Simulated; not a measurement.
# B2Mo2, PBE with spin-orbit coupling: a self-consistent calculation at fixed positions

Program: an electronic-structure code (development build), plane waves with its own PAW datasets. The cell is a known structure type with other elements put in, at an estimated volume. It was generated, and needn't be a real material.

## Input

Lengths are in Å, energies in eV and positions fractional. Keys for the starting density, mixing and convergence are left out.

```yaml
crystal:
  lattice:
    - [3.12898061, 0.0, 0.0]
    - [1.56449031, -4.12792814, 0.0]
    - [0.0, 0.0, -3.10783865]
  atoms:
    - { symbol: B, position: [0.45, 0.1, 0.75] }
    - { symbol: B, position: [0.55, 0.9, 0.25] }
    - { symbol: Mo, position: [0.146, 0.708, 0.75], spin: 2, spin_axis: [0.0, 0.0, -1.0] }
    - { symbol: Mo, position: [0.854, 0.292, 0.25], spin: 2, spin_axis: [0.0, 0.0, -1.0] }
kpoints:
  mp_grid: { grid: [6, 4, 6], shift: [0.5, 0.0, 0.5] }
magnetization:
  noncollinear: true
  spin_orbit: true
scf:
  occupations: { method: fermi_dirac }
hamiltonian:
  pseudopotentials: { kind: paw_fr }
  xc: pbe
basis:
  ecutwfc: 420
```

## Result

- Free energy: -10228.0574 eV per cell, -2557.0143 eV per atom (its zero depends on the PAW datasets)
- Energy extrapolated to zero smearing: -10228.0349 eV per cell
- Valence electrons: 34
- k-points at the start of the run: 36
- Spin: spinor wavefunctions, with every site's spin moment under 0.01 μB

Electrons near each atom are the smooth valence density's integral over a sphere (radii in Å: B 1.15, Mo 1.40). The spheres may overlap, only waves up to 11 Å⁻¹ are summed, and the values aren't ionic charges.

| Atom | Electrons |
|---|---|
| B 1 | 3.48 |
| B 2 | 3.48 |
| Mo 3 | 13.13 |
| Mo 4 | 13.13 |

Long-wave Fourier components of the smooth valence density, as its integral over the cell times exp(-iG·r), in electrons:

| h k l | d, Å | Re | Im |
|---|---|---|---|
| 0 1 0 | 4.128 | -1.99 | 0.00 |
| 1 0 0 | 2.926 | 6.58 | 0.00 |
| 1 1 0 | 2.926 | 6.58 | 0.00 |
| 0 1 1 | 2.483 | -10.7 | 0.00 |
| 0 1 -1 | 2.483 | 10.7 | 0.00 |
| 1 0 1 | 2.130 | 8.07 | 0.00 |
| 1 0 -1 | 2.130 | -8.07 | 0.00 |
| 1 1 1 | 2.130 | -8.07 | 0.00 |
| 1 1 -1 | 2.130 | 8.07 | 0.00 |
| 1 2 0 | 2.066 | -9.19 | 0.00 |
| 1 -1 0 | 2.066 | -9.18 | 0.00 |
| 0 2 0 | 2.064 | -7.50 | 0.00 |
| 1 2 1 | 1.721 | -2.80 | 0.00 |
| 1 2 -1 | 1.721 | 2.80 | 0.00 |

This state isn't known to be the ground state.
